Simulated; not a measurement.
# In4Ce2Au2, a composed functional: a self-consistent calculation at fixed positions

Program: an electronic-structure code (development build), plane waves with its own PAW datasets. The cell is a known structure type with other elements put in, then strained and with its atoms displaced. It was generated, and needn't be a real material.

## Input

Lengths are in Å, energies in eV and positions fractional. Keys for the starting density, mixing and convergence are left out.

```yaml
crystal:
  lattice:
    - [4.301806, 0.013437, 0.024548]
    - [0.013437, 4.27617, 0.011546]
    - [0.052711, 0.024791, 9.329087]
  atoms:
    - { symbol: In, position: [0.271696, 0.24474, 0.827897] }
    - { symbol: In, position: [0.685476, 0.770094, 0.18847] }
    - { symbol: Ce, position: [0.787234, 0.760112, 0.772149] }
    - { symbol: Ce, position: [0.203389, 0.221908, 0.234263] }
    - { symbol: In, position: [0.805128, 0.251517, 0.50254] }
    - { symbol: In, position: [0.239771, 0.688543, 0.495809] }
    - { symbol: Au, position: [0.755297, 0.253351, 0.974912] }
    - { symbol: Au, position: [0.258719, 0.734967, 0.00784] }
kpoints:
  mp_grid: { grid: [4, 4, 2], shift: [0.0, 0.5, 0.5] }
magnetization:
  spin_polarized: false
scf:
  occupations: { method: cold, width: 0.0126 }
  lower_state_search: standard
hamiltonian:
  pseudopotentials: { kind: paw }
  xc: { exchange: r2scan, correlation: pbesol }
basis:
  ecutwfc: 500
```

## Result

- Free energy: -62038.0575 eV per cell, -7754.7572 eV per atom (its zero depends on the PAW datasets)
- Energy extrapolated to zero smearing: -62038.0573 eV per cell
- Valence electrons: 114
- k-points at the start of the run: 16
- Spin: not polarised

Electrons near each atom are the smooth valence density's integral over a sphere (radii in Å: In 1.40, Ce 1.40, Au 1.40). The spheres may overlap, only waves up to 11 Å⁻¹ are summed, and the values aren't ionic charges.

| Atom | Electrons |
|---|---|
| In 1 | 11.90 |
| In 2 | 11.78 |
| Ce 3 | 9.48 |
| Ce 4 | 9.47 |
| In 5 | 11.59 |
| In 6 | 11.58 |
| Au 7 | 18.25 |
| Au 8 | 18.22 |

Long-wave Fourier components of the smooth valence density, as its integral over the cell times exp(-iG·r), in electrons:

| h k l | d, Å | Re | Im |
|---|---|---|---|
| 0 0 1 | 9.329 | 24.3 | 1.23 |
| 0 0 2 | 4.664 | 22.0 | 5.42 |
| 1 0 0 | 4.301 | 2.23 | -1.15 |
| 0 1 0 | 4.276 | -2.18 | -0.76 |
| 1 0 1 | 3.923 | -5.54 | 1.59 |
| 0 1 1 | 3.895 | 9.75 | -1.23 |
| 1 0 -1 | 3.889 | -5.69 | -2.46 |
| 0 1 -1 | 3.879 | -4.36 | 1.63 |
| 1 0 2 | 3.180 | 8.18 | -0.32 |
| 0 1 2 | 3.160 | 7.59 | -1.98 |
| 1 0 -2 | 3.144 | -1.58 | -3.29 |
| 0 1 -2 | 3.144 | -20.5 | -0.55 |
| 0 0 3 | 3.110 | -11.3 | 6.04 |
| 1 1 0 | 3.042 | 14.5 | -1.55 |

This state isn't known to be the ground state.
